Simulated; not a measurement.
# S8Mg2Sc4, PBE: a self-consistent calculation at fixed positions

Program: an electronic-structure code (development build), plane waves with its own PAW datasets. The cell is disordered. It was generated, and needn't be a real material.

## Input

Lengths are in Å, energies in eV and positions fractional. Keys for the starting density, mixing and convergence are left out.

```yaml
crystal:
  lattice:
    - [5.011032, 0.52685, -0.651491]
    - [-0.621632, 7.537698, -1.116941]
    - [0.793599, -0.097549, 7.979595]
  atoms:
    - { symbol: S, position: [0.759605, 0.680178, 0.875618] }
    - { symbol: S, position: [0.434318, 0.474295, 0.728033] }
    - { symbol: S, position: [0.8773, 0.196398, 0.425123] }
    - { symbol: S, position: [0.235521, 0.244999, 0.923614] }
    - { symbol: S, position: [0.577944, 0.162814, 0.715017] }
    - { symbol: S, position: [0.93402, 0.961626, 0.600582] }
    - { symbol: S, position: [0.147527, 0.855727, 0.840902] }
    - { symbol: S, position: [0.250247, 0.040065, 0.251092] }
    - { symbol: Mg, position: [0.898943, 0.593226, 0.547201] }
    - { symbol: Mg, position: [0.434389, 0.836684, 0.561252] }
    - { symbol: Sc, position: [0.750011, 0.17356, 0.065101] }
    - { symbol: Sc, position: [0.301184, 0.613868, 0.061854] }
    - { symbol: Sc, position: [0.799493, 0.823742, 0.256957] }
    - { symbol: Sc, position: [0.397366, 0.398004, 0.374052] }
kpoints:
  mp_grid: { grid: [4, 3, 3], shift: [0.5, 0.0, 0.0] }
magnetization:
  spin_polarized: false
scf:
  occupations: { method: fermi_dirac }
  lower_state_search: "off"
hamiltonian:
  pseudopotentials: { kind: paw }
  xc: pbe
total_charge: -1
basis:
  ecutwfc: 420
```

## Result

- Free energy: -19603.6593 eV per cell, -1400.2614 eV per atom (its zero depends on the PAW datasets)
- Energy extrapolated to zero smearing: -19603.4613 eV per cell
- Valence electrons: 113
- k-points at the start of the run: 18
- Spin: not polarised

Electrons near each atom are the smooth valence density's integral over a sphere (radii in Å: S 1.32, Mg 1.40, Sc 1.40). The spheres may overlap, only waves up to 11 Å⁻¹ are summed, and the values aren't ionic charges.

| Atom | Electrons |
|---|---|
| S 1 | 5.24 |
| S 2 | 5.26 |
| S 3 | 5.27 |
| S 4 | 5.24 |
| S 5 | 5.26 |
| S 6 | 5.36 |
| S 7 | 5.26 |
| S 8 | 5.22 |
| Mg 9 | 8.86 |
| Mg 10 | 8.89 |
| Sc 11 | 9.29 |
| Sc 12 | 9.37 |
| Sc 13 | 9.41 |
| Sc 14 | 9.37 |

Long-wave Fourier components of the smooth valence density, as its integral over the cell times exp(-iG·r), in electrons:

| h k l | d, Å | Re | Im |
|---|---|---|---|
| 0 0 1 | 7.907 | -6.25 | -1.86 |
| 0 1 0 | 7.535 | 1.38 | 6.94 |
| 0 1 -1 | 5.966 | 4.55 | -2.94 |
| 1 0 0 | 5.075 | -5.35 | 2.14 |
| 0 1 1 | 5.056 | -3.33 | -7.02 |
| 1 0 -1 | 4.320 | -1.86 | -3.17 |
| 1 1 0 | 4.282 | 6.47 | 13.2 |
| 1 0 1 | 4.223 | 2.46 | -6.25 |
| 1 -1 0 | 4.141 | 6.19 | 3.13 |
| 1 1 -1 | 3.959 | 3.57 | 7.13 |
| 0 0 2 | 3.953 | 8.33 | -5.12 |
| 1 -1 1 | 3.778 | 5.73 | -0.52 |
| 0 2 0 | 3.768 | -7.52 | -4.56 |
| 0 1 -2 | 3.764 | -16.8 | 4.97 |

This state isn't known to be the ground state.
